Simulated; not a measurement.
# K4Cu2Cl4Br4, a composed functional: a self-consistent calculation at fixed positions

Program: an electronic-structure code (development build), plane waves with its own PAW datasets. The cell is a known structure type with other elements put in, then strained and with its atoms displaced. It was generated, and needn't be a real material.

## Input

Lengths are in Å, energies in eV and positions fractional. Keys for the starting density, mixing and convergence are left out.

```yaml
crystal:
  lattice:
    - [0.104722, 7.251686, 0.103348]
    - [7.875404, -3.508338, -0.067184]
    - [0.013857, -0.103605, -7.159276]
  atoms:
    - { symbol: K, position: [0.374906, 0.733025, 0.953595] }
    - { symbol: K, position: [0.143338, 0.254728, 0.503296] }
    - { symbol: K, position: [0.607095, 0.26809, 0.016078] }
    - { symbol: K, position: [0.852669, 0.746315, 0.48816] }
    - { symbol: Cu, position: [0.000772, 0.00086, 0.984272] }
    - { symbol: Cu, position: [0.480072, 0.999464, 0.51076] }
    - { symbol: Cl, position: [0.217703, 0.000269, 0.778858] }
    - { symbol: Cl, position: [0.256723, 0.993281, 0.287358] }
    - { symbol: Cl, position: [0.790225, 0.996365, 0.232765] }
    - { symbol: Cl, position: [0.742759, 0.01608, 0.71593] }
    - { symbol: Br, position: [0.124325, 0.297568, 0.004572] }
    - { symbol: Br, position: [0.321441, 0.673248, 0.499502] }
    - { symbol: Br, position: [0.842166, 0.673836, 0.02003] }
    - { symbol: Br, position: [0.655404, 0.311249, 0.506947] }
kpoints:
  mp_grid: { grid: [3, 3, 3], shift: [0.5, 0.0, 0.0] }
magnetization:
  spin_polarized: false
scf:
  occupations: { method: methfessel_paxton, width: 0.0279 }
  lower_state_search: "off"
hamiltonian:
  pseudopotentials: { kind: paw }
  xc: { exchange: r2scan, correlation: pbe }
basis:
  ecutwfc: 500
```

## Result

- Free energy: -34955.8229 eV per cell, -2496.8445 eV per atom (its zero depends on the PAW datasets)
- Energy extrapolated to zero smearing: -34955.8224 eV per cell
- Valence electrons: 130
- k-points at the start of the run: 14
- Spin: not polarised

Electrons near each atom are the smooth valence density's integral over a sphere (radii in Å: K 1.40, Cu 1.40, Cl 1.28, Br 1.40). The spheres may overlap, only waves up to 11 Å⁻¹ are summed, and the values aren't ionic charges.

| Atom | Electrons |
|---|---|
| K 1 | 7.80 |
| K 2 | 7.82 |
| K 3 | 7.80 |
| K 4 | 7.82 |
| Cu 5 | 18.48 |
| Cu 6 | 18.37 |
| Cl 7 | 6.31 |
| Cl 8 | 6.29 |
| Cl 9 | 6.26 |
| Cl 10 | 6.27 |
| Br 11 | 6.15 |
| Br 12 | 6.13 |
| Br 13 | 6.12 |
| Br 14 | 6.13 |

Long-wave Fourier components of the smooth valence density, as its integral over the cell times exp(-iG·r), in electrons:

| h k l | d, Å | Re | Im |
|---|---|---|---|
| 0 1 0 | 7.925 | 49.6 | -0.94 |
| 0 0 1 | 7.157 | -1.48 | 3.22 |
| 1 0 0 | 6.665 | 1.96 | -2.48 |
| 1 -1 0 | 6.519 | 3.43 | -2.70 |
| 0 1 1 | 5.324 | -2.06 | 2.39 |
| 0 1 -1 | 5.300 | -1.18 | -3.38 |
| 1 0 -1 | 4.939 | 24.4 | 3.75 |
| 1 -1 -1 | 4.887 | 29.2 | 3.00 |
| 1 0 1 | 4.819 | 29.5 | 0.90 |
| 1 -1 1 | 4.754 | 23.6 | -0.71 |
| 1 1 0 | 4.330 | 2.18 | -2.48 |
| 1 -2 0 | 4.211 | 3.52 | -1.01 |
| 0 2 0 | 3.963 | 14.8 | -1.92 |
| 1 1 -1 | 3.727 | 32.0 | -2.72 |

This state isn't known to be the ground state.
